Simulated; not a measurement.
# Cd4Hg2S4, LDA: a self-consistent calculation at fixed positions

Program: an electronic-structure code (development build), plane waves with its own PAW datasets. The cell is a known structure type with other elements put in, at an estimated volume. It was generated, and needn't be a real material.

## Input

Lengths are in Å, energies in eV and positions fractional. Keys for the starting density, mixing and convergence are left out.

```yaml
crystal:
  lattice:
    - [4.212359, 0.0, 0.0]
    - [0.0, 8.347758, 0.0]
    - [-2.020283, 0.0, 6.558898]
  atoms:
    - { symbol: Cd, position: [0.6297, 0.1511, 0.4081] }
    - { symbol: Cd, position: [0.3703, 0.6511, 0.0919] }
    - { symbol: Cd, position: [0.3703, 0.8489, 0.5919] }
    - { symbol: Cd, position: [0.6297, 0.3489, 0.9081] }
    - { symbol: Hg, position: [0.0, 0.0, 0.0] }
    - { symbol: Hg, position: [0.0, 0.5, 0.5] }
    - { symbol: S, position: [0.2014, 0.3705, 0.2338] }
    - { symbol: S, position: [0.7986, 0.8705, 0.2662] }
    - { symbol: S, position: [0.7986, 0.6295, 0.7662] }
    - { symbol: S, position: [0.2014, 0.1295, 0.7338] }
kpoints:
  mp_grid: { grid: [5, 2, 3], shift: [0.5, 0.5, 0.5] }
magnetization:
  spin_polarized: false
scf:
  occupations: { method: cold, width: 0.1141 }
  lower_state_search: "off"
hamiltonian:
  pseudopotentials: { kind: paw }
  xc: lda
basis:
  ecutwfc: 420
```

## Result

- Free energy: -62994.2658 eV per cell, -6299.4266 eV per atom (its zero depends on the PAW datasets)
- Energy extrapolated to zero smearing: -62994.2565 eV per cell
- Valence electrons: 144
- k-points at the start of the run: 8
- Spin: not polarised

Electrons near each atom are the smooth valence density's integral over a sphere (radii in Å: Cd 1.40, Hg 1.40, S 1.32). The spheres may overlap, only waves up to 11 Å⁻¹ are summed, and the values aren't ionic charges.

| Atom | Electrons |
|---|---|
| Cd 1 | 18.65 |
| Cd 2 | 18.65 |
| Cd 3 | 18.65 |
| Cd 4 | 18.65 |
| Hg 5 | 18.60 |
| Hg 6 | 18.60 |
| S 7 | 5.20 |
| S 8 | 5.20 |
| S 9 | 5.20 |
| S 10 | 5.20 |

Long-wave Fourier components of the smooth valence density, as its integral over the cell times exp(-iG·r), in electrons:

| h k l | d, Å | Re | Im |
|---|---|---|---|
| 0 1 1 | 5.157 | -1.22 | 0.00 |
| 0 1 -1 | 5.157 | -1.22 | 0.00 |
| 0 2 0 | 4.174 | 9.41 | 0.00 |
| 1 0 0 | 4.026 | -8.38 | 0.00 |
| 1 1 0 | 3.626 | 26.1 | 0.00 |
| 1 -1 0 | 3.626 | -26.1 | 0.00 |
| 1 1 -1 | 3.604 | 25.6 | 0.00 |
| 1 -1 -1 | 3.604 | 25.6 | 0.00 |
| 0 2 1 | 3.521 | -17.4 | 0.00 |
| 0 2 -1 | 3.521 | 17.4 | 0.00 |
| 0 0 2 | 3.279 | 38.2 | 0.00 |
| 0 1 2 | 3.052 | 38.8 | 0.00 |
| 0 1 -2 | 3.052 | -38.8 | 0.00 |
| 1 0 -2 | 3.014 | 44.9 | 0.00 |

This state isn't known to be the ground state.
